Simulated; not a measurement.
# SbF6Cr, PBE: a self-consistent calculation at fixed positions

Program: an electronic-structure code (development build), plane waves with its own PAW datasets. The cell is a known structure type with other elements put in, at an estimated volume. It was generated, and needn't be a real material.

## Input

Lengths are in Å, energies in eV and positions fractional. Keys for the starting density, mixing and convergence are left out.

```yaml
crystal:
  lattice:
    - [3.586555, 2.070697, 2.328716]
    - [-3.586555, 2.070697, 2.328716]
    - [0.0, -4.141395, 2.328716]
  atoms:
    - { symbol: Sb, position: [0.5, 0.5, 0.5] }
    - { symbol: F, position: [0.26, 0.897, 0.26] }
    - { symbol: F, position: [0.26, 0.26, 0.897] }
    - { symbol: F, position: [0.897, 0.26, 0.26] }
    - { symbol: F, position: [0.74, 0.103, 0.74] }
    - { symbol: F, position: [0.103, 0.74, 0.74] }
    - { symbol: F, position: [0.74, 0.74, 0.103] }
    - { symbol: Cr, position: [0.0, 0.0, 0.0] }
kpoints:
  mp_grid: { grid: [4, 4, 4], shift: [0.5, 0.5, 0.5] }
magnetization:
  spin_polarized: false
scf:
  occupations: { method: fermi_dirac }
  lower_state_search: "off"
hamiltonian:
  pseudopotentials: { kind: paw }
  xc: pbe
basis:
  ecutwfc: 420
```

## Result

- Free energy: -14711.0609 eV per cell, -1838.8826 eV per atom (its zero depends on the PAW datasets)
- Energy extrapolated to zero smearing: -14710.8858 eV per cell
- Valence electrons: 71
- k-points at the start of the run: 10
- Spin: not polarised

Electrons near each atom are the smooth valence density's integral over a sphere (radii in Å: Sb 1.40, F 0.96, Cr 1.40). The spheres may overlap, only waves up to 11 Å⁻¹ are summed, and the values aren't ionic charges.

| Atom | Electrons |
|---|---|
| Sb 1 | 12.43 |
| F 2 | 6.71 |
| F 3 | 6.71 |
| F 4 | 6.71 |
| F 5 | 6.71 |
| F 6 | 6.71 |
| F 7 | 6.71 |
| Cr 8 | 15.92 |

Long-wave Fourier components of the smooth valence density, as its integral over the cell times exp(-iG·r), in electrons:

| h k l | d, Å | Re | Im |
|---|---|---|---|
| 0 1 0 | 4.642 | 8.59 | 0.00 |
| 0 0 1 | 4.642 | 8.59 | 0.00 |
| 1 0 0 | 4.642 | 8.59 | 0.00 |
| 1 -1 0 | 3.587 | 16.4 | 0.00 |
| 0 1 -1 | 3.587 | 16.4 | 0.00 |
| 1 0 -1 | 3.587 | 16.4 | 0.00 |
| 0 1 1 | 3.045 | 19.2 | 0.00 |
| 1 1 0 | 3.045 | 19.2 | 0.00 |
| 1 0 1 | 3.045 | 19.2 | 0.00 |
| 1 1 -1 | 2.838 | 9.75 | 0.00 |
| 1 -1 1 | 2.838 | 9.75 | 0.00 |
| 1 -1 -1 | 2.838 | 9.75 | 0.00 |
| 1 1 1 | 2.329 | -23.3 | 0.00 |
| 0 2 0 | 2.321 | -1.11 | 0.00 |

This state isn't known to be the ground state.
